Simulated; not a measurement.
# K2CoO6W, r2SCAN: a self-consistent calculation at fixed positions

Program: an electronic-structure code (development build), plane waves with its own PAW datasets. The cell is a slab in vacuum. It was generated, and needn't be a real material.

## Input

Lengths are in Å, energies in eV and positions fractional. Keys for the starting density, mixing and convergence are left out.

```yaml
crystal:
  lattice:
    - [10.14481, 0.0, 0.0]
    - [1.695795, 5.65222, 0.0]
    - [0.0, 0.0, 15.200089]
  atoms:
    - { symbol: K, position: [0.52035, 0.948245, 0.105888] }
    - { symbol: K, position: [0.813407, 0.296289, 0.025144] }
    - { symbol: Co, position: [0.171288, 0.115559, 0.063429], spin: 3.0 }
    - { symbol: O, position: [0.310039, 0.29791, 0.020195] }
    - { symbol: O, position: [0.810323, 0.789203, 0.031869] }
    - { symbol: O, position: [0.021042, 0.945019, 0.10186] }
    - { symbol: O, position: [0.529806, 0.415223, 0.087766] }
    - { symbol: O, position: [0.299449, 0.76753, 0.011829] }
    - { symbol: O, position: [0.030222, 0.46209, 0.111475] }
    - { symbol: W, position: [0.907176, 0.780602, 0.13792], spin: -1.0 }
kpoints:
  mp_grid: { grid: [2, 3, 1], shift: [0.0, 0.0, 0.0] }
magnetization:
  spin_polarized: true
scf:
  occupations: { method: gaussian, width: 0.1271 }
hamiltonian:
  pseudopotentials: { kind: paw }
  xc: r2scan
basis:
  ecutwfc: 500
```

## Result

- Free energy: -22012.6872 eV per cell, -2201.2687 eV per atom (its zero depends on the PAW datasets)
- Energy extrapolated to zero smearing: -22012.6650 eV per cell
- Valence electrons: 85
- k-points at the start of the run: 4
- Spin: collinear
- Total spin moment of the cell: about 5.0 μB

Electrons near each atom are the smooth valence density's integral over a sphere (radii in Å: K 1.40, Co 1.39, O 0.95, W 1.40). The spheres may overlap, only waves up to 11 Å⁻¹ are summed, and the values aren't ionic charges. The spin moments are the program's own, from other spheres that don't overlap.

| Atom | Electrons | Spin moment, μB |
|---|---|---|
| K 1 | 7.80 | -0.01 |
| K 2 | 7.81 | 0.00 |
| Co 3 | 15.89 | 2.48 |
| O 4 | 5.28 | 1.09 |
| O 5 | 5.59 | 0.03 |
| O 6 | 5.72 | 0.02 |
| O 7 | 5.27 | 1.15 |
| O 8 | 5.24 | 1.19 |
| O 9 | 5.55 | 0.02 |
| W 10 | 12.82 | -0.28 |

Long-wave Fourier components of the smooth valence density, as its integral over the cell times exp(-iG·r), in electrons:

| h k l | d, Å | Re | Im |
|---|---|---|---|
| 0 0 1 | 15.200 | 71.8 | -36.3 |
| 1 0 0 | 9.717 | 17.3 | -5.32 |
| 1 0 1 | 8.187 | 13.7 | -17.4 |
| 1 0 -1 | 8.187 | 11.8 | 3.74 |
| 0 0 2 | 7.600 | 40.8 | -54.7 |
| 1 0 2 | 5.986 | 1.46 | -23.4 |
| 1 0 -2 | 5.986 | 3.99 | 4.93 |
| 0 1 0 | 5.652 | 13.3 | -0.41 |
| 1 1 0 | 5.641 | -7.80 | -2.97 |
| 0 1 1 | 5.298 | 15.0 | -10.4 |
| 0 1 -1 | 5.298 | 7.05 | 3.33 |
| 1 1 1 | 5.288 | -2.15 | 0.88 |
| 1 1 -1 | 5.288 | -7.76 | -12.1 |
| 0 0 3 | 5.067 | 9.66 | -50.8 |

This state isn't known to be the ground state.
